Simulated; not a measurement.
# Te6Rb2Hf2Ag3, PBE: a self-consistent calculation at fixed positions

Program: an electronic-structure code (development build), plane waves with its own PAW datasets. The cell is a crystal's, with a point defect. It was generated, and needn't be a real material.

## Input

Lengths are in Å, energies in eV and positions fractional. Keys for the starting density, mixing and convergence are left out.

```yaml
crystal:
  lattice:
    - [9.029552, 0.194549, -0.066842]
    - [0.091179, 4.165102, 0.009161]
    - [-4.069948, -0.064094, 10.095389]
  atoms:
    - { symbol: Te, position: [0.123088, 0.694041, 0.856825] }
    - { symbol: Te, position: [0.901241, 0.180505, 0.148169] }
    - { symbol: Rb, position: [0.757224, 0.289051, 0.735422] }
    - { symbol: Rb, position: [0.261607, 0.728055, 0.277994] }
    - { symbol: Te, position: [0.487023, 0.279763, 0.147386] }
    - { symbol: Te, position: [0.551335, 0.756581, 0.873097] }
    - { symbol: Hf, position: [0.715173, 0.775405, 0.187325] }
    - { symbol: Hf, position: [0.278825, 0.219818, 0.819417] }
    - { symbol: Te, position: [0.725343, 0.740162, 0.452239] }
    - { symbol: Te, position: [0.252622, 0.295155, 0.573437] }
    - { symbol: Ag, position: [0.060124, 0.813608, 0.598939] }
    - { symbol: Ag, position: [0.887809, 0.250871, 0.358238] }
    - { symbol: Ag, position: [0.837284, 0.832349, 0.97146] }
kpoints:
  mp_grid: { grid: [2, 4, 2], shift: [0.5, 0.5, 0.5] }
magnetization:
  spin_polarized: false
scf:
  occupations: { method: fermi_dirac }
  lower_state_search: "off"
hamiltonian:
  pseudopotentials: { kind: paw }
  xc: pbe
basis:
  ecutwfc: 420
```

## Result

- Free energy: -102631.8148 eV per cell, -7894.7550 eV per atom (its zero depends on the PAW datasets)
- Energy extrapolated to zero smearing: -102631.7329 eV per cell
- Valence electrons: 223
- k-points at the start of the run: 8
- Spin: not polarised

Electrons near each atom are the smooth valence density's integral over a sphere (radii in Å: Te 1.40, Rb 1.40, Hf 1.40, Ag 1.40). The spheres may overlap, only waves up to 11 Å⁻¹ are summed, and the values aren't ionic charges.

| Atom | Electrons |
|---|---|
| Te 1 | 14.39 |
| Te 2 | 14.68 |
| Rb 3 | 7.51 |
| Rb 4 | 7.47 |
| Te 5 | 14.24 |
| Te 6 | 14.31 |
| Hf 7 | 24.10 |
| Hf 8 | 24.12 |
| Te 9 | 14.17 |
| Te 10 | 14.25 |
| Ag 11 | 18.14 |
| Ag 12 | 18.32 |
| Ag 13 | 18.48 |

Long-wave Fourier components of the smooth valence density, as its integral over the cell times exp(-iG·r), in electrons:

| h k l | d, Å | Re | Im |
|---|---|---|---|
| 0 0 1 | 10.065 | 19.6 | 0.08 |
| 1 0 0 | 8.344 | 20.9 | 21.7 |
| 1 0 -1 | 8.119 | -78.9 | 9.67 |
| 1 0 1 | 5.480 | 38.0 | 15.5 |
| 1 0 -2 | 5.291 | 5.61 | 11.3 |
| 0 0 2 | 5.032 | -17.3 | 6.14 |
| 2 0 -1 | 4.509 | -18.4 | 15.4 |
| 2 0 0 | 4.172 | -40.6 | 8.79 |
| 0 1 0 | 4.162 | 13.5 | 13.2 |
| 2 0 -2 | 4.060 | 19.1 | 17.5 |
| 0 1 1 | 3.853 | 8.06 | 8.62 |
| 0 1 -1 | 3.840 | 9.13 | 11.7 |
| 1 1 0 | 3.789 | -26.7 | 15.8 |
| 1 1 -1 | 3.761 | 2.38 | 24.4 |

This state isn't known to be the ground state.
